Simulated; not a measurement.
# Rb2MoNaF6, RPBE with spin-orbit coupling: a self-consistent calculation at fixed positions

Program: an electronic-structure code (development build), plane waves with its own PAW datasets. The cell is strained, with displaced atoms. It was generated, and needn't be a real material.

## Input

Lengths are in Å, energies in eV and positions fractional. Keys for the starting density, mixing and convergence are left out.

```yaml
crystal:
  lattice:
    - [-0.005934, 4.205462, 4.16042]
    - [4.512216, -0.047213, 4.201699]
    - [4.4844, 4.218926, -0.019397]
  atoms:
    - { symbol: Rb, position: [0.251853, 0.256289, 0.239815] }
    - { symbol: Rb, position: [0.731427, 0.775287, 0.734009] }
    - { symbol: Mo, position: [0.035694, 0.954797, 0.980425] }
    - { symbol: Na, position: [0.502975, 0.478618, 0.474946] }
    - { symbol: F, position: [0.784484, 0.225323, 0.235436] }
    - { symbol: F, position: [0.1663, 0.76344, 0.252034] }
    - { symbol: F, position: [0.212269, 0.760282, 0.793376] }
    - { symbol: F, position: [0.792566, 0.209726, 0.751019] }
    - { symbol: F, position: [0.230235, 0.20993, 0.769476] }
    - { symbol: F, position: [0.808669, 0.699742, 0.258037] }
kpoints:
  mp_grid: { grid: [4, 4, 4], shift: [0.0, 0.0, 0.0] }
magnetization:
  noncollinear: true
  spin_orbit: true
scf:
  occupations: { method: fermi_dirac, width: 0.0152 }
hamiltonian:
  pseudopotentials: { kind: paw_fr }
  xc: rpbe
basis:
  ecutwfc: 420
```

## Result

- Free energy: -17869.8792 eV per cell, -1786.9879 eV per atom (its zero depends on the PAW datasets)
- Energy extrapolated to zero smearing: -17869.8709 eV per cell
- Valence electrons: 83
- k-points at the start of the run: 36
- Spin: spinor wavefunctions, with every site's spin moment under 0.01 μB

Electrons near each atom are the smooth valence density's integral over a sphere (radii in Å: Rb 1.40, Mo 1.40, Na 1.40, F 0.96). The spheres may overlap, only waves up to 11 Å⁻¹ are summed, and the values aren't ionic charges.

| Atom | Electrons |
|---|---|
| Rb 1 | 7.48 |
| Rb 2 | 7.49 |
| Mo 3 | 14.25 |
| Na 4 | 8.37 |
| F 5 | 6.71 |
| F 6 | 6.88 |
| F 7 | 6.90 |
| F 8 | 6.75 |
| F 9 | 6.80 |
| F 10 | 6.76 |

Long-wave Fourier components of the smooth valence density, as its integral over the cell times exp(-iG·r), in electrons:

| h k l | d, Å | Re | Im |
|---|---|---|---|
| 0 1 0 | 5.014 | 6.75 | 1.88 |
| 0 0 1 | 4.973 | 5.66 | -0.25 |
| 1 0 0 | 4.948 | 13.0 | -1.70 |
| 1 1 1 | 4.939 | 9.46 | 0.57 |
| 0 1 1 | 4.501 | 17.5 | 10.5 |
| 1 0 1 | 4.235 | 18.9 | -6.53 |
| 1 1 0 | 4.190 | 17.9 | 3.27 |
| 1 -1 0 | 3.096 | 11.9 | -7.93 |
| 1 2 1 | 3.075 | 11.2 | 4.88 |
| 1 1 2 | 3.073 | 12.0 | 5.38 |
| 1 0 -1 | 3.059 | 11.7 | -3.34 |
| 0 1 -1 | 3.001 | 12.4 | -3.93 |
| 2 1 1 | 2.958 | 14.4 | -0.65 |
| 0 2 1 | 2.694 | -2.76 | 2.03 |

A later search on this cell and these settings reached a state 126 meV per atom lower, so the state above isn't the ground state.
